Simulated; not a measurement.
# CrN, PBE0: a self-consistent calculation at fixed positions

Program: an electronic-structure code (development build), plane waves with its own PAW datasets. The cell is a known structure type with other elements put in, at an estimated volume. It was generated, and needn't be a real material.

## Input

Lengths are in Å, energies in eV and positions fractional. Keys for the starting density, mixing and convergence are left out.

```yaml
crystal:
  lattice:
    - [0.0, 2.074783, 2.074783]
    - [2.074783, 0.0, 2.074783]
    - [2.074783, 2.074783, 0.0]
  atoms:
    - { symbol: Cr, position: [0.5, 0.5, 0.5], spin: 3.0 }
    - { symbol: "N", position: [0.0, 0.0, 0.0] }
kpoints:
  mp_grid: { grid: [7, 7, 7], shift: [0, 0, 0] }
magnetization:
  spin_polarized: true
scf:
  occupations: { method: fermi_dirac }
hamiltonian:
  pseudopotentials: { kind: paw }
  xc: pbe0
basis:
  ecutwfc: 420
```

## Result

- Free energy: -3762.1764 eV per cell, -1881.0882 eV per atom (its zero depends on the PAW datasets)
- Energy extrapolated to zero smearing: -3762.1763 eV per cell
- Valence electrons: 19
- k-points at the start of the run: 20
- Spin: collinear
- Total spin moment of the cell: about 3.0 μB

Electrons near each atom are the smooth valence density's integral over a sphere (radii in Å: Cr 1.40, N 1.02). The spheres may overlap, only waves up to 11 Å⁻¹ are summed, and the values aren't ionic charges. The spin moments are the program's own, from other spheres that don't overlap.

| Atom | Electrons | Spin moment, μB |
|---|---|---|
| Cr 1 | 13.99 | 2.51 |
| N 2 | 5.10 | 0.05 |

Long-wave Fourier components of the smooth valence density, as its integral over the cell times exp(-iG·r), in electrons:

| h k l | d, Å | Re | Im |
|---|---|---|---|
| 0 0 1 | 2.396 | -5.12 | 0.00 |
| 0 1 0 | 2.396 | -5.12 | 0.00 |
| 1 0 0 | 2.396 | -5.12 | 0.00 |
| 1 1 1 | 2.396 | -5.12 | 0.00 |
| 0 1 1 | 2.075 | 9.11 | 0.00 |
| 1 0 1 | 2.075 | 9.11 | 0.00 |
| 1 1 0 | 2.075 | 9.11 | 0.00 |
| 0 1 -1 | 1.467 | 5.28 | 0.00 |
| 1 0 -1 | 1.467 | 5.28 | 0.00 |
| 1 1 2 | 1.467 | 5.28 | 0.00 |
| 1 -1 0 | 1.467 | 5.28 | 0.00 |
| 1 2 1 | 1.467 | 5.28 | 0.00 |
| 2 1 1 | 1.467 | 5.28 | 0.00 |
| 0 1 2 | 1.251 | -2.61 | 0.00 |

This state isn't known to be the ground state. A hybrid can settle in a wrong state on a partly filled d or f shell, so these values are doubtful.
